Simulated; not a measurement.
# Rb4Zr2S6, a composed functional: a self-consistent calculation at fixed positions

Program: an electronic-structure code (development build), plane waves with its own PAW datasets. The cell is a known structure type with other elements put in, at an estimated volume. It was generated, and needn't be a real material.

## Input

Lengths are in Å, energies in eV and positions fractional. Keys for the starting density, mixing and convergence are left out.

```yaml
crystal:
  lattice:
    - [8.31901, 0.0, 0.0]
    - [0.0, 3.956834, 0.0]
    - [-1.405054, 0.0, 10.707077]
  atoms:
    - { symbol: Rb, position: [0.06374, 0.25, 0.66029] }
    - { symbol: Rb, position: [0.93626, 0.75, 0.33971] }
    - { symbol: Rb, position: [0.75009, 0.25, 0.00227] }
    - { symbol: Rb, position: [0.24991, 0.75, 0.99773] }
    - { symbol: Zr, position: [0.41111, 0.25, 0.33548] }
    - { symbol: Zr, position: [0.58889, 0.75, 0.66452] }
    - { symbol: S, position: [0.1362, 0.25, 0.1927] }
    - { symbol: S, position: [0.8638, 0.75, 0.8073] }
    - { symbol: S, position: [0.4565, 0.25, 0.7868] }
    - { symbol: S, position: [0.5435, 0.75, 0.2132] }
    - { symbol: S, position: [0.6888, 0.25, 0.51506] }
    - { symbol: S, position: [0.3112, 0.75, 0.48494] }
kpoints:
  mp_grid: { grid: [3, 5, 2], shift: [0.5, 0.5, 0.5] }
magnetization:
  spin_polarized: false
scf:
  occupations: { method: methfessel_paxton, width: 0.0825 }
  lower_state_search: "off"
hamiltonian:
  pseudopotentials: { kind: paw }
  xc:
    exchange: { pbe: { weight: 1.0, kappa: 0.544, mu: 0.2578 } }
    correlation: pbe
basis:
  ecutwfc: 420
```

## Result

- Free energy: -26974.3955 eV per cell, -2247.8663 eV per atom (its zero depends on the PAW datasets)
- Energy extrapolated to zero smearing: -26974.3955 eV per cell
- Valence electrons: 96
- k-points at the start of the run: 9
- Spin: not polarised

Electrons near each atom are the smooth valence density's integral over a sphere (radii in Å: Rb 1.40, Zr 1.40, S 1.32). The spheres may overlap, only waves up to 11 Å⁻¹ are summed, and the values aren't ionic charges.

| Atom | Electrons |
|---|---|
| Rb 1 | 7.47 |
| Rb 2 | 7.47 |
| Rb 3 | 7.48 |
| Rb 4 | 7.48 |
| Zr 5 | 9.72 |
| Zr 6 | 9.72 |
| S 7 | 5.30 |
| S 8 | 5.30 |
| S 9 | 5.29 |
| S 10 | 5.29 |
| S 11 | 5.30 |
| S 12 | 5.30 |

Long-wave Fourier components of the smooth valence density, as its integral over the cell times exp(-iG·r), in electrons:

| h k l | d, Å | Re | Im |
|---|---|---|---|
| 0 0 1 | 10.707 | -8.32 | 0.00 |
| 1 0 0 | 8.248 | -10.9 | 0.00 |
| 1 0 -1 | 6.989 | 15.3 | 0.00 |
| 1 0 1 | 6.158 | -4.20 | 0.00 |
| 0 0 2 | 5.354 | -7.60 | 0.00 |
| 1 0 -2 | 4.784 | -0.03 | 0.00 |
| 1 0 2 | 4.245 | 3.45 | 0.00 |
| 2 0 0 | 4.124 | 3.11 | 0.00 |
| 2 0 -1 | 4.028 | -19.6 | 0.00 |
| 0 1 1 | 3.712 | -2.55 | 0.00 |
| 0 1 -1 | 3.712 | 2.55 | 0.00 |
| 2 0 1 | 3.691 | -4.02 | 0.00 |
| 0 0 3 | 3.569 | 16.8 | 0.00 |
| 1 1 0 | 3.568 | -1.83 | 0.00 |

This state isn't known to be the ground state.
